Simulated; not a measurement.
# Fe6P3, a composed functional: a self-consistent calculation at fixed positions

Program: an electronic-structure code (development build), plane waves with its own PAW datasets. The cell is a slab in vacuum. It was generated, and needn't be a real material.

## Input

Lengths are in Å, energies in eV and positions fractional. Keys for the starting density, mixing and convergence are left out.

```yaml
crystal:
  lattice:
    - [5.686427, 0.0, 0.0]
    - [0.02445, 3.485728, 0.0]
    - [0.0, 0.0, 13.866854]
  atoms:
    - { symbol: Fe, position: [0.776745, 0.920405, 0.041169] }
    - { symbol: Fe, position: [0.333781, 0.021635, 0.232096] }
    - { symbol: Fe, position: [0.702321, 0.965727, 0.319213] }
    - { symbol: Fe, position: [0.623712, 0.591088, 0.177295] }
    - { symbol: Fe, position: [0.138009, 0.518475, 0.107547] }
    - { symbol: Fe, position: [0.015468, 0.453985, 0.326695] }
    - { symbol: P, position: [0.414235, 0.481985, 0.320795] }
    - { symbol: P, position: [0.431771, 0.991604, 0.085188] }
    - { symbol: P, position: [0.91765, 0.018728, 0.192793] }
kpoints:
  mp_grid: { grid: [3, 5, 1], shift: [0.5, 0.5, 0.0] }
magnetization:
  spin_polarized: false
scf:
  occupations: { method: fermi_dirac, width: 0.0452 }
  lower_state_search: "off"
hamiltonian:
  pseudopotentials: { kind: paw }
  xc: { exchange: { slater: 0.17, rpw86: 0.83 }, correlation: pbe }
basis:
  ecutwfc: 420
```

## Result

- Free energy: -29190.0051 eV per cell, -3243.3339 eV per atom (its zero depends on the PAW datasets)
- Energy extrapolated to zero smearing: -29189.9226 eV per cell
- Valence electrons: 111
- k-points at the start of the run: 8
- Spin: not polarised

Electrons near each atom are the smooth valence density's integral over a sphere (radii in Å: Fe 1.40, P 1.39). The spheres may overlap, only waves up to 11 Å⁻¹ are summed, and the values aren't ionic charges.

| Atom | Electrons |
|---|---|
| Fe 1 | 15.80 |
| Fe 2 | 16.66 |
| Fe 3 | 16.08 |
| Fe 4 | 16.33 |
| Fe 5 | 15.66 |
| Fe 6 | 15.57 |
| P 7 | 5.14 |
| P 8 | 5.27 |
| P 9 | 5.18 |

Long-wave Fourier components of the smooth valence density, as its integral over the cell times exp(-iG·r), in electrons:

| h k l | d, Å | Re | Im |
|---|---|---|---|
| 0 0 1 | 13.867 | 25.9 | -82.9 |
| 0 0 2 | 6.933 | -29.3 | -16.6 |
| 1 0 0 | 5.686 | 0.85 | 11.5 |
| 1 0 1 | 5.261 | 2.86 | 5.75 |
| 1 0 -1 | 5.261 | -4.90 | 0.44 |
| 0 0 3 | 4.622 | 12.7 | -1.84 |
| 1 0 2 | 4.397 | 3.46 | 12.6 |
| 1 0 -2 | 4.397 | 15.6 | 0.39 |
| 1 0 3 | 3.587 | 18.1 | 2.86 |
| 1 0 -3 | 3.587 | 9.32 | 29.2 |
| 0 1 0 | 3.486 | 2.98 | 11.1 |
| 0 0 4 | 3.467 | -4.58 | -24.4 |
| 0 1 1 | 3.381 | 7.30 | 10.4 |
| 0 1 -1 | 3.381 | -3.92 | 9.85 |

This state isn't known to be the ground state.
